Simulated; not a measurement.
# Hf10Pb6, r2SCAN: a self-consistent calculation at fixed positions

Program: an electronic-structure code (development build), plane waves with its own PAW datasets. The cell is a known structure type with other elements put in, then strained and with its atoms displaced. It was generated, and needn't be a real material.

## Input

Lengths are in Å, energies in eV and positions fractional. Keys for the starting density, mixing and convergence are left out.

```yaml
crystal:
  lattice:
    - [8.405664, 0.049195, 0.041999]
    - [-4.160228, 7.302226, 0.011058]
    - [0.029145, 0.025688, 5.908855]
  atoms:
    - { symbol: Hf, position: [0.323039, 0.651426, 0.99771] }
    - { symbol: Hf, position: [0.655129, 0.321491, 0.489926] }
    - { symbol: Hf, position: [0.654228, 0.328888, 0.979942] }
    - { symbol: Hf, position: [0.328417, 0.655769, 0.497414] }
    - { symbol: Pb, position: [0.585343, 0.993564, 0.254184] }
    - { symbol: Pb, position: [0.597879, 0.603719, 0.739133] }
    - { symbol: Pb, position: [0.987423, 0.609607, 0.271756] }
    - { symbol: Pb, position: [0.403376, 0.002872, 0.742239] }
    - { symbol: Pb, position: [0.40574, 0.42027, 0.257209] }
    - { symbol: Pb, position: [0.993201, 0.405779, 0.746649] }
    - { symbol: Hf, position: [0.25493, 0.006122, 0.25577] }
    - { symbol: Hf, position: [0.228598, 0.218274, 0.792265] }
    - { symbol: Hf, position: [0.009572, 0.226769, 0.260466] }
    - { symbol: Hf, position: [0.766138, 0.989915, 0.743078] }
    - { symbol: Hf, position: [0.759394, 0.769256, 0.277506] }
    - { symbol: Hf, position: [0.998004, 0.771888, 0.761849] }
kpoints:
  mp_grid: { grid: [3, 3, 3], shift: [0.5, 0.5, 0.5] }
magnetization:
  spin_polarized: false
scf:
  occupations: { method: fermi_dirac }
  lower_state_search: "off"
hamiltonian:
  pseudopotentials: { kind: paw }
  xc: r2scan
basis:
  ecutwfc: 500
```

## Result

- Free energy: -228856.6345 eV per cell, -14303.5397 eV per atom (its zero depends on the PAW datasets)
- Energy extrapolated to zero smearing: -228856.4838 eV per cell
- Valence electrons: 344
- k-points at the start of the run: 14
- Spin: not polarised

Electrons near each atom are the smooth valence density's integral over a sphere (radii in Å: Hf 1.40, Pb 1.40). The spheres may overlap, only waves up to 11 Å⁻¹ are summed, and the values aren't ionic charges.

| Atom | Electrons |
|---|---|
| Hf 1 | 24.05 |
| Hf 2 | 24.10 |
| Hf 3 | 24.05 |
| Hf 4 | 24.12 |
| Pb 5 | 12.42 |
| Pb 6 | 12.44 |
| Pb 7 | 12.37 |
| Pb 8 | 12.43 |
| Pb 9 | 12.47 |
| Pb 10 | 12.37 |
| Hf 11 | 23.83 |
| Hf 12 | 23.80 |
| Hf 13 | 23.74 |
| Hf 14 | 23.80 |
| Hf 15 | 23.85 |
| Hf 16 | 23.79 |

Long-wave Fourier components of the smooth valence density, as its integral over the cell times exp(-iG·r), in electrons:

| h k l | d, Å | Re | Im |
|---|---|---|---|
| 1 0 0 | 7.327 | -11.3 | -3.12 |
| 0 1 0 | 7.326 | -2.65 | 0.45 |
| 1 -1 0 | 7.254 | -0.26 | -1.44 |
| 0 0 1 | 5.909 | -3.73 | 1.01 |
| 1 0 1 | 4.629 | -2.75 | -5.66 |
| 0 1 1 | 4.619 | -1.23 | -6.20 |
| 1 -1 1 | 4.591 | 6.49 | -3.18 |
| 0 1 -1 | 4.580 | -0.44 | -7.88 |
| 1 -1 -1 | 4.572 | 0.19 | -3.32 |
| 1 0 -1 | 4.571 | 5.30 | -14.3 |
| 1 1 0 | 4.244 | 20.7 | 5.90 |
| 2 -1 0 | 4.202 | 28.9 | 7.25 |
| 1 -2 0 | 4.202 | 30.9 | -7.36 |
| 2 0 0 | 3.664 | -43.0 | -1.61 |

This state isn't known to be the ground state.
